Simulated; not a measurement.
# F12La4, PBE: a self-consistent calculation at fixed positions

Program: an electronic-structure code (development build), plane waves with its own PAW datasets. The cell is a known structure type with other elements put in, then strained and with its atoms displaced. It was generated, and needn't be a real material.

## Input

Lengths are in Å, energies in eV and positions fractional. Keys for the starting density, mixing and convergence are left out.

```yaml
crystal:
  lattice:
    - [6.877536, 0.011676, 0.02564]
    - [0.012351, 7.244421, 0.036585]
    - [0.016941, 0.022851, 4.551144]
  atoms:
    - { symbol: F, position: [0.034404, 0.253504, 0.939004] }
    - { symbol: F, position: [0.465716, 0.755458, 0.418991] }
    - { symbol: F, position: [0.529595, 0.248115, 0.594412] }
    - { symbol: F, position: [0.976244, 0.747794, 0.06628] }
    - { symbol: La, position: [0.363502, 0.253438, 0.064504] }
    - { symbol: La, position: [0.141758, 0.751253, 0.578087] }
    - { symbol: La, position: [0.866324, 0.253001, 0.466701] }
    - { symbol: La, position: [0.62713, 0.740686, 0.937715] }
    - { symbol: F, position: [0.169078, 0.079872, 0.396305] }
    - { symbol: F, position: [0.341597, 0.932751, 0.876381] }
    - { symbol: F, position: [0.648211, 0.429017, 0.085063] }
    - { symbol: F, position: [0.835732, 0.564707, 0.612909] }
    - { symbol: F, position: [0.826289, 0.92808, 0.589229] }
    - { symbol: F, position: [0.666614, 0.06113, 0.121445] }
    - { symbol: F, position: [0.339879, 0.577666, 0.8792] }
    - { symbol: F, position: [0.154463, 0.431063, 0.384067] }
kpoints:
  mp_grid: { grid: [3, 3, 4], shift: [0.0, 0.0, 0.5] }
magnetization:
  spin_polarized: false
scf:
  occupations: { method: fermi_dirac }
  lower_state_search: "off"
hamiltonian:
  pseudopotentials: { kind: paw }
  xc: pbe
basis:
  ecutwfc: 420
```

## Result

- Free energy: -34733.0629 eV per cell, -2170.8164 eV per atom (its zero depends on the PAW datasets)
- Energy extrapolated to zero smearing: -34733.0629 eV per cell
- Valence electrons: 128
- k-points at the start of the run: 18
- Spin: not polarised

Electrons near each atom are the smooth valence density's integral over a sphere (radii in Å: F 0.96, La 1.40). The spheres may overlap, only waves up to 11 Å⁻¹ are summed, and the values aren't ionic charges.

| Atom | Electrons |
|---|---|
| F 1 | 6.73 |
| F 2 | 6.73 |
| F 3 | 6.73 |
| F 4 | 6.71 |
| La 5 | 8.17 |
| La 6 | 8.17 |
| La 7 | 8.13 |
| La 8 | 8.17 |
| F 9 | 6.74 |
| F 10 | 6.75 |
| F 11 | 6.75 |
| F 12 | 6.74 |
| F 13 | 6.73 |
| F 14 | 6.72 |
| F 15 | 6.77 |
| F 16 | 6.74 |

Long-wave Fourier components of the smooth valence density, as its integral over the cell times exp(-iG·r), in electrons:

| h k l | d, Å | Re | Im |
|---|---|---|---|
| 0 1 0 | 7.244 | -0.63 | 0.03 |
| 1 0 0 | 6.877 | -1.45 | -1.01 |
| 1 1 0 | 4.996 | -0.77 | -1.01 |
| 1 -1 0 | 4.979 | -0.84 | 1.07 |
| 0 0 1 | 4.551 | 0.00 | 2.54 |
| 0 1 1 | 3.871 | -12.2 | -1.01 |
| 0 1 -1 | 3.836 | 8.30 | 1.65 |
| 1 0 1 | 3.808 | -12.5 | -1.51 |
| 1 0 -1 | 3.782 | -11.8 | 0.51 |
| 0 2 0 | 3.622 | -14.6 | 0.15 |
| 2 0 0 | 3.439 | -1.44 | -0.95 |
| 1 1 1 | 3.385 | -1.70 | 2.66 |
| 1 -1 -1 | 3.362 | 2.61 | 0.56 |
| 1 -1 1 | 3.357 | 8.22 | -3.00 |

This state isn't known to be the ground state.
